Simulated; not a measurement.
# GeAs, PBE: a self-consistent calculation at fixed positions

Program: an electronic-structure code (development build), plane waves with its own PAW datasets. The cell is a known structure type with other elements put in, then strained and with its atoms displaced. It was generated, and needn't be a real material.

## Input

Lengths are in Å, energies in eV and positions fractional. Keys for the starting density, mixing and convergence are left out.

```yaml
crystal:
  lattice:
    - [3.307876, 0.023429, 0.004041]
    - [-1.633648, 2.906887, -0.004325]
    - [0.004001, -0.002635, 3.328424]
  atoms:
    - { symbol: Ge, position: [0.026316, 0.986523, 0.064088] }
    - { symbol: As, position: [0.378562, 0.658122, 0.529648] }
kpoints:
  mp_grid: { grid: [6, 6, 5], shift: [0.0, 0.0, 0.0] }
magnetization:
  spin_polarized: false
scf:
  occupations: { method: fermi_dirac }
  lower_state_search: "off"
hamiltonian:
  pseudopotentials: { kind: paw }
  xc: pbe
basis:
  ecutwfc: 420
```

## Result

- Free energy: -9149.9367 eV per cell, -4574.9683 eV per atom (its zero depends on the PAW datasets)
- Energy extrapolated to zero smearing: -9149.9235 eV per cell
- Valence electrons: 29
- k-points at the start of the run: 92
- Spin: not polarised

Electrons near each atom are the smooth valence density's integral over a sphere (radii in Å: Ge 1.40, As 1.40). The spheres may overlap, only waves up to 11 Å⁻¹ are summed, and the values aren't ionic charges.

| Atom | Electrons |
|---|---|
| Ge 1 | 13.20 |
| As 2 | 14.40 |

Long-wave Fourier components of the smooth valence density, as its integral over the cell times exp(-iG·r), in electrons:

| h k l | d, Å | Re | Im |
|---|---|---|---|
| 0 0 1 | 3.328 | -1.16 | -2.02 |
| 0 1 0 | 2.918 | 4.10 | 9.10 |
| 1 0 0 | 2.895 | 2.24 | -8.37 |
| 1 -1 0 | 2.861 | 7.33 | 7.26 |
| 0 1 -1 | 2.196 | 12.3 | -1.98 |
| 0 1 1 | 2.193 | 10.4 | -9.67 |
| 1 0 1 | 2.186 | 13.1 | 0.05 |
| 1 0 -1 | 2.183 | 12.1 | 8.16 |
| 1 -1 1 | 2.172 | 6.18 | -12.5 |
| 1 -1 -1 | 2.166 | 10.5 | -6.02 |
| 1 1 0 | 1.687 | 12.0 | -1.85 |
| 1 -2 0 | 1.667 | 11.3 | -4.26 |
| 0 0 2 | 1.664 | 9.59 | -6.52 |
| 2 -1 0 | 1.654 | 10.3 | -5.83 |

This state isn't known to be the ground state.
